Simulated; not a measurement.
# I, PBE: a self-consistent calculation at fixed positions

Program: an electronic-structure code (development build), plane waves with its own PAW datasets. The system is an isolated atom, molecule or cluster in a periodic box.

## Input

Lengths are in Å, energies in eV and positions fractional. Keys for the starting density, mixing and convergence are left out.

```yaml
crystal:
  lattice:
    - [8.42226, 0.0, 0.0]
    - [0.0, 9.690968, 0.0]
    - [0.0, 0.0, 8.746707]
  atoms:
    - { symbol: I, position: [0.370363, 0.868719, 0.389059] }
kpoints:
  mp_grid: { grid: [1, 1, 1], shift: [0.0, 0.0, 0.0] }
magnetization:
  spin_polarized: false
scf:
  occupations: { method: fermi_dirac }
  lower_state_search: "off"
hamiltonian:
  pseudopotentials: { kind: paw }
  xc: pbe
basis:
  ecutwfc: 420
```

## Result

- Free energy: -7511.6672 eV per cell, -7511.6672 eV per atom (its zero depends on the PAW datasets)
- Energy extrapolated to zero smearing: -7511.5321 eV per cell
- Valence electrons: 17
- k-points at the start of the run: 1
- Spin: not polarised

Electrons near each atom are the smooth valence density's integral over a sphere (radii in Å: I 1.40). The spheres may overlap, only waves up to 11 Å⁻¹ are summed, and the values aren't ionic charges.

| Atom | Electrons |
|---|---|
| I 1 | 14.88 |

Long-wave Fourier components of the smooth valence density, as its integral over the cell times exp(-iG·r), in electrons:

| h k l | d, Å | Re | Im |
|---|---|---|---|
| 0 1 0 | 9.691 | 10.9 | 11.7 |
| 0 0 1 | 8.747 | -12.1 | -10.1 |
| 1 0 0 | 8.422 | -10.8 | -11.4 |
| 0 1 1 | 6.493 | -0.73 | -14.9 |
| 0 1 -1 | 6.493 | -14.8 | -1.90 |
| 1 1 0 | 6.357 | 1.02 | -14.8 |
| 1 -1 0 | 6.357 | -14.8 | 0.15 |
| 1 0 1 | 6.067 | 0.87 | 14.6 |
| 1 0 -1 | 6.067 | 14.5 | 1.72 |
| 1 1 1 | 5.142 | -9.61 | 9.99 |
| 1 1 -1 | 5.142 | 8.15 | 11.2 |
| 1 -1 1 | 5.142 | 10.7 | 8.78 |
| 1 -1 -1 | 5.142 | 10.5 | -9.01 |
| 0 2 0 | 4.846 | -1.07 | 13.5 |

This state isn't known to be the ground state.
